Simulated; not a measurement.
# Hf4Si4Se3, r2SCAN: a self-consistent calculation at fixed positions

Program: an electronic-structure code (development build), plane waves with its own PAW datasets. The cell is a crystal's, with a point defect. It was generated, and needn't be a real material.

## Input

Lengths are in Å, energies in eV and positions fractional. Keys for the starting density, mixing and convergence are left out.

```yaml
crystal:
  lattice:
    - [7.267625, -0.006443, 0.00902]
    - [-0.003221, 3.6278, -0.008376]
    - [3.644149, -0.02242, 8.274648]
  atoms:
    - { symbol: Hf, position: [0.375435, 0.477297, 0.269338] }
    - { symbol: Hf, position: [0.862289, 0.480654, 0.261089] }
    - { symbol: Hf, position: [0.371947, 0.979446, 0.74866] }
    - { symbol: Hf, position: [0.889067, 0.02911, 0.744596] }
    - { symbol: Si, position: [0.994488, 0.01998, 0.000129] }
    - { symbol: Si, position: [0.508725, 0.969518, 0.001323] }
    - { symbol: Si, position: [0.254813, 0.50972, 0.996629] }
    - { symbol: Si, position: [0.735783, 0.534302, 0.99882] }
    - { symbol: Se, position: [0.170299, 0.516346, 0.63045] }
    - { symbol: Se, position: [0.693675, 0.510235, 0.605655] }
    - { symbol: Se, position: [0.546178, 0.999289, 0.389682] }
kpoints:
  mp_grid: { grid: [3, 5, 2], shift: [0.5, 0.5, 0.5] }
magnetization:
  spin_polarized: false
scf:
  occupations: { method: fermi_dirac }
  lower_state_search: "off"
hamiltonian:
  pseudopotentials: { kind: paw }
  xc: r2scan
basis:
  ecutwfc: 500
```

## Result

- Free energy: -81931.4621 eV per cell, -7448.3147 eV per atom (its zero depends on the PAW datasets)
- Energy extrapolated to zero smearing: -81931.4048 eV per cell
- Valence electrons: 168
- k-points at the start of the run: 15
- Spin: not polarised

Electrons near each atom are the smooth valence density's integral over a sphere (radii in Å: Hf 1.40, Si 1.40, Se 1.40). The spheres may overlap, only waves up to 11 Å⁻¹ are summed, and the values aren't ionic charges.

| Atom | Electrons |
|---|---|
| Hf 1 | 23.87 |
| Hf 2 | 23.82 |
| Hf 3 | 23.96 |
| Hf 4 | 24.04 |
| Si 5 | 3.53 |
| Si 6 | 3.63 |
| Si 7 | 3.49 |
| Si 8 | 3.65 |
| Se 9 | 15.32 |
| Se 10 | 15.20 |
| Se 11 | 15.32 |

Long-wave Fourier components of the smooth valence density, as its integral over the cell times exp(-iG·r), in electrons:

| h k l | d, Å | Re | Im |
|---|---|---|---|
| 0 0 1 | 8.270 | -25.8 | 10.9 |
| 1 0 1 | 6.660 | 17.0 | 9.41 |
| 1 0 0 | 6.648 | -12.1 | 4.81 |
| 1 0 2 | 4.398 | -5.80 | -11.9 |
| 1 0 -1 | 4.387 | 3.02 | -16.8 |
| 0 0 2 | 4.135 | -68.6 | -6.52 |
| 2 0 1 | 3.634 | 11.9 | 2.16 |
| 0 1 0 | 3.628 | -12.1 | -3.45 |
| 2 0 2 | 3.330 | -15.9 | -51.4 |
| 0 1 -1 | 3.328 | 16.0 | -50.3 |
| 2 0 0 | 3.324 | -5.57 | 49.4 |
| 0 1 1 | 3.317 | 5.60 | 49.3 |
| 1 -1 1 | 3.190 | 5.84 | 0.35 |
| 1 1 0 | 3.185 | -6.06 | -3.87 |

This state isn't known to be the ground state.
